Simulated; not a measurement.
# Cu2Te4Sn, PBE with spin-orbit coupling: a self-consistent calculation at fixed positions

Program: an electronic-structure code (development build), plane waves with its own PAW datasets. The cell is a known structure type with other elements put in, at an estimated volume. It was generated, and needn't be a real material.

## Input

Lengths are in Å, energies in eV and positions fractional. Keys for the starting density, mixing and convergence are left out.

```yaml
crystal:
  lattice:
    - [0.0, 5.844251, 0.0]
    - [5.844251, 0.0, 0.0]
    - [2.922126, 2.922126, -5.845769]
  atoms:
    - { symbol: Cu, position: [0.5, 0.5, 0.0] }
    - { symbol: Cu, position: [0.25, 0.75, 0.5] }
    - { symbol: Te, position: [0.876, 0.3123, 0.7792] }
    - { symbol: Te, position: [0.6877, 0.6552, 0.2208] }
    - { symbol: Te, position: [0.3448, 0.9085, 0.7792] }
    - { symbol: Te, position: [0.0915, 0.124, 0.2208] }
    - { symbol: Sn, position: [0.75, 0.25, 0.5] }
kpoints:
  mp_grid: { grid: [4, 4, 3], shift: [0.0, 0.0, 0.0] }
magnetization:
  noncollinear: true
  spin_orbit: true
scf:
  occupations: { method: cold, width: 0.0463 }
hamiltonian:
  pseudopotentials: { kind: paw_fr }
  xc: pbe
basis:
  ecutwfc: 420
```

## Result

- Free energy: -47206.7933 eV per cell, -6743.8276 eV per atom (its zero depends on the PAW datasets)
- Energy extrapolated to zero smearing: -47206.7928 eV per cell
- Valence electrons: 116
- k-points at the start of the run: 26
- Spin: spinor wavefunctions, with every site's spin moment under 0.01 μB

Electrons near each atom are the smooth valence density's integral over a sphere (radii in Å: Cu 1.40, Te 1.40, Sn 1.40). The spheres may overlap, only waves up to 11 Å⁻¹ are summed, and the values aren't ionic charges.

| Atom | Electrons |
|---|---|
| Cu 1 | 18.39 |
| Cu 2 | 18.26 |
| Te 3 | 14.16 |
| Te 4 | 14.16 |
| Te 5 | 14.16 |
| Te 6 | 14.16 |
| Sn 7 | 12.70 |

Long-wave Fourier components of the smooth valence density, as its integral over the cell times exp(-iG·r), in electrons:

| h k l | d, Å | Re | Im |
|---|---|---|---|
| 0 0 1 | 5.846 | -1.85 | 0.00 |
| 0 1 0 | 5.228 | -9.25 | 2.60 |
| 0 1 1 | 5.228 | -9.25 | -2.60 |
| 1 0 0 | 5.228 | -9.25 | -2.60 |
| 1 0 1 | 5.228 | -9.25 | 2.60 |
| 1 -1 0 | 4.133 | -8.70 | 0.00 |
| 1 1 1 | 4.133 | -8.71 | 0.00 |
| 1 -1 1 | 3.374 | 39.7 | -38.5 |
| 1 -1 -1 | 3.374 | 39.7 | 38.5 |
| 1 1 0 | 3.374 | 39.7 | -38.5 |
| 1 1 2 | 3.374 | 39.7 | 38.6 |
| 0 1 2 | 3.242 | -18.9 | 9.91 |
| 0 1 -1 | 3.242 | -18.9 | -9.91 |
| 1 0 2 | 3.242 | -18.9 | -9.91 |

This state isn't known to be the ground state.
